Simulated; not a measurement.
# Ni2HoSi2, PBE: a self-consistent calculation at fixed positions

Program: an electronic-structure code (development build), plane waves with its own PAW datasets. The cell is strained, with displaced atoms. It was generated, and needn't be a real material.

## Input

Lengths are in Å, energies in eV and positions fractional. Keys for the starting density, mixing and convergence are left out.

```yaml
crystal:
  lattice:
    - [0.003484, 3.978649, -0.003482]
    - [3.954067, 0.003484, 0.010328]
    - [1.966282, 1.995279, -4.776465]
  atoms:
    - { symbol: Ni, position: [0.753043, 0.250505, 0.508637] }
    - { symbol: Ni, position: [0.27815, 0.702525, 0.528449] }
    - { symbol: Ho, position: [0.022494, 0.982301, 0.012686] }
    - { symbol: Si, position: [0.402249, 0.41398, 0.214696] }
    - { symbol: Si, position: [0.56872, 0.637449, 0.773325] }
kpoints:
  mp_grid: { grid: [5, 5, 4], shift: [0.5, 0.0, 0.5] }
magnetization:
  spin_polarized: false
scf:
  occupations: { method: fermi_dirac }
  lower_state_search: "off"
hamiltonian:
  pseudopotentials: { kind: paw }
  xc: pbe
basis:
  ecutwfc: 420
```

## Result

- Free energy: -24270.7126 eV per cell, -4854.1425 eV per atom (its zero depends on the PAW datasets)
- Energy extrapolated to zero smearing: -24270.3487 eV per cell
- Valence electrons: 65
- k-points at the start of the run: 50
- Spin: not polarised

Electrons near each atom are the smooth valence density's integral over a sphere (radii in Å: Ni 1.38, Ho 1.40, Si 1.40). The spheres may overlap, only waves up to 11 Å⁻¹ are summed, and the values aren't ionic charges.

| Atom | Electrons |
|---|---|
| Ni 1 | 17.82 |
| Ni 2 | 17.95 |
| Ho 3 | 19.06 |
| Si 4 | 3.80 |
| Si 5 | 4.18 |

Long-wave Fourier components of the smooth valence density, as the integral over the cell of the density times exp(-iG·r), in electrons:

| h k l | d, Å | Re | Im |
|---|---|---|---|
| 0 0 1 | 4.780 | -13.6 | 2.39 |
| 1 0 1 | 3.675 | 16.8 | -4.59 |
| 1 0 0 | 3.671 | 9.80 | -2.25 |
| 0 1 0 | 3.661 | 8.17 | 1.50 |
| 0 1 1 | 3.647 | 15.2 | 0.92 |
| 1 1 1 | 2.807 | -11.7 | 0.31 |
| 1 -1 0 | 2.802 | -10.7 | 3.53 |
| 1 0 2 | 2.489 | 7.10 | -1.72 |
| 0 1 -1 | 2.487 | 17.0 | 3.48 |
| 1 0 -1 | 2.485 | 12.4 | -0.67 |
| 0 1 2 | 2.475 | 11.5 | -0.56 |
| 1 1 0 | 2.423 | 35.8 | 0.81 |
| 1 -1 1 | 2.423 | 32.4 | -11.9 |
| 1 1 2 | 2.418 | 34.9 | -6.56 |

This state isn't known to be the ground state. Spin polarisation was switched off, and a magnetic state may lie much lower.
